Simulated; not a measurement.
# Pt4In2Zn, PBE: a self-consistent calculation at fixed positions

Program: an electronic-structure code (development build), plane waves with its own PAW datasets. The cell is a slab in vacuum. It was generated, and needn't be a real material.

## Input

Lengths are in Å, energies in eV and positions fractional. Keys for the starting density, mixing and convergence are left out.

```yaml
crystal:
  lattice:
    - [6.084287, 0.0, 0.0]
    - [2.204717, -4.682265, 0.0]
    - [0.0, 0.0, 15.548763]
  atoms:
    - { symbol: Pt, position: [0.785626, 0.373225, 0.033079] }
    - { symbol: Pt, position: [0.401706, 0.024411, 0.112481] }
    - { symbol: Pt, position: [0.014434, 0.742783, 0.203101] }
    - { symbol: Pt, position: [0.614599, 0.475929, 0.273288] }
    - { symbol: In, position: [0.700904, 0.142544, 0.152722] }
    - { symbol: Zn, position: [0.30454, 0.845417, 0.231959] }
    - { symbol: In, position: [0.107651, 0.44891, 0.077535] }
kpoints:
  mp_grid: { grid: [3, 4, 1], shift: [0.0, 0.5, 0.0] }
magnetization:
  spin_polarized: false
scf:
  occupations: { method: fermi_dirac }
  lower_state_search: "off"
hamiltonian:
  pseudopotentials: { kind: paw }
  xc: pbe
basis:
  ecutwfc: 420
```

## Result

- Free energy: -64595.4954 eV per cell, -9227.9279 eV per atom (its zero depends on the PAW datasets)
- Energy extrapolated to zero smearing: -64595.4611 eV per cell
- Valence electrons: 110
- k-points at the start of the run: 6
- Spin: not polarised

Electrons near each atom are the smooth valence density's integral over a sphere (radii in Å: Pt 1.40, In 1.40, Zn 1.40). The spheres may overlap, only waves up to 11 Å⁻¹ are summed, and the values aren't ionic charges.

| Atom | Electrons |
|---|---|
| Pt 1 | 17.13 |
| Pt 2 | 17.42 |
| Pt 3 | 17.40 |
| Pt 4 | 17.05 |
| In 5 | 12.43 |
| Zn 6 | 12.48 |
| In 7 | 12.25 |

Long-wave Fourier components of the smooth valence density, as its integral over the cell times exp(-iG·r), in electrons:

| h k l | d, Å | Re | Im |
|---|---|---|---|
| 0 0 1 | 15.549 | 53.0 | -77.4 |
| 0 0 2 | 7.774 | -20.3 | -51.0 |
| 1 0 0 | 5.505 | -3.85 | 8.47 |
| 1 0 1 | 5.189 | 6.28 | 11.3 |
| 1 0 -1 | 5.189 | 3.68 | -1.65 |
| 0 0 3 | 5.183 | -13.6 | -1.87 |
| 1 1 0 | 4.685 | 9.87 | -8.36 |
| 0 1 0 | 4.682 | -8.31 | -3.02 |
| 1 0 2 | 4.492 | 4.01 | 2.43 |
| 1 0 -2 | 4.492 | 12.6 | 9.63 |
| 1 1 1 | 4.486 | -8.30 | -16.4 |
| 1 1 -1 | 4.486 | -7.81 | 7.24 |
| 0 1 1 | 4.483 | 7.19 | -12.2 |
| 0 1 -1 | 4.483 | -9.55 | -14.7 |

This state isn't known to be the ground state.
